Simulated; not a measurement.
# OSi2Pd2, HSE06: a self-consistent calculation at fixed positions

Program: an electronic-structure code (development build), plane waves with its own PAW datasets. The cell is a known structure type with other elements put in, at an estimated volume. It was generated, and needn't be a real material.

## Input

Lengths are in Å, energies in eV and positions fractional. Keys for the starting density, mixing and convergence are left out.

```yaml
crystal:
  lattice:
    - [0.0, 3.85440507, 0.0]
    - [3.85440507, 0.0, 0.0]
    - [1.92720254, 1.92720254, -4.60309532]
  atoms:
    - { symbol: O, position: [0.0, 0.0, 0.0], spin: 0.0 }
    - { symbol: Si, position: [0.385, 0.385, 0.23], spin: 0.0 }
    - { symbol: Si, position: [0.615, 0.615, 0.77], spin: 0.0 }
    - { symbol: Pd, position: [0.75, 0.25, 0.5], spin: 1.0 }
    - { symbol: Pd, position: [0.25, 0.75, 0.5], spin: -1.0 }
kpoints:
  mp_grid: { grid: [3, 3, 2], shift: [0, 0, 0] }
magnetization:
  spin_polarized: true
scf:
  occupations: { method: fermi_dirac }
hamiltonian:
  pseudopotentials: { kind: paw }
  xc: hse06
basis:
  ecutwfc: 420
```

## Result

The hybrid ran on the mesh above. Its free energy and density were then corrected to a 5×5×4 mesh, by adding the change that a PBE run showed between the two meshes.

- Free energy: -15786.9290 eV per cell, -3157.3858 eV per atom (its zero depends on the PAW datasets)
- Valence electrons: 50
- k-points at the start of the run: 8
- Spin: collinear
- Total spin moment of the cell: about -0.2 μB

Electrons near each atom are the smooth valence density's integral over a sphere (radii in Å: O 0.95, Si 1.40, Pd 1.40). The spheres may overlap, only waves up to 11 Å⁻¹ are summed, and the values aren't ionic charges. The spin moments are the program's own, from other spheres that don't overlap.

| Atom | Electrons | Spin moment, μB |
|---|---|---|
| O 1 | 5.36 | -0.17 |
| Si 2 | 4.09 | -0.01 |
| Si 3 | 4.09 | -0.01 |
| Pd 4 | 17.85 | -0.01 |
| Pd 5 | 17.85 | -0.01 |

Long-wave Fourier components of the smooth valence density, as its integral over the cell times exp(-iG·r), in electrons:

| h k l | d, Å | Re | Im |
|---|---|---|---|
| 0 0 1 | 4.603 | -23.6 | 0.00 |
| 0 1 1 | 3.555 | 2.63 | 0.00 |
| 1 0 1 | 3.555 | 2.63 | 0.00 |
| 0 1 0 | 3.555 | 2.63 | 0.00 |
| 1 0 0 | 3.555 | 2.63 | 0.00 |
| 1 1 1 | 2.725 | -15.7 | 0.00 |
| 1 -1 0 | 2.725 | -15.7 | 0.00 |
| 0 1 -1 | 2.401 | 4.14 | 0.00 |
| 1 0 -1 | 2.401 | 4.14 | 0.00 |
| 0 1 2 | 2.401 | 4.14 | 0.00 |
| 1 0 2 | 2.401 | 4.14 | 0.00 |
| 1 1 0 | 2.345 | 22.1 | 0.00 |
| 1 -1 1 | 2.345 | 22.0 | 0.00 |
| 1 -1 -1 | 2.345 | 22.0 | 0.00 |

This state isn't known to be the ground state.
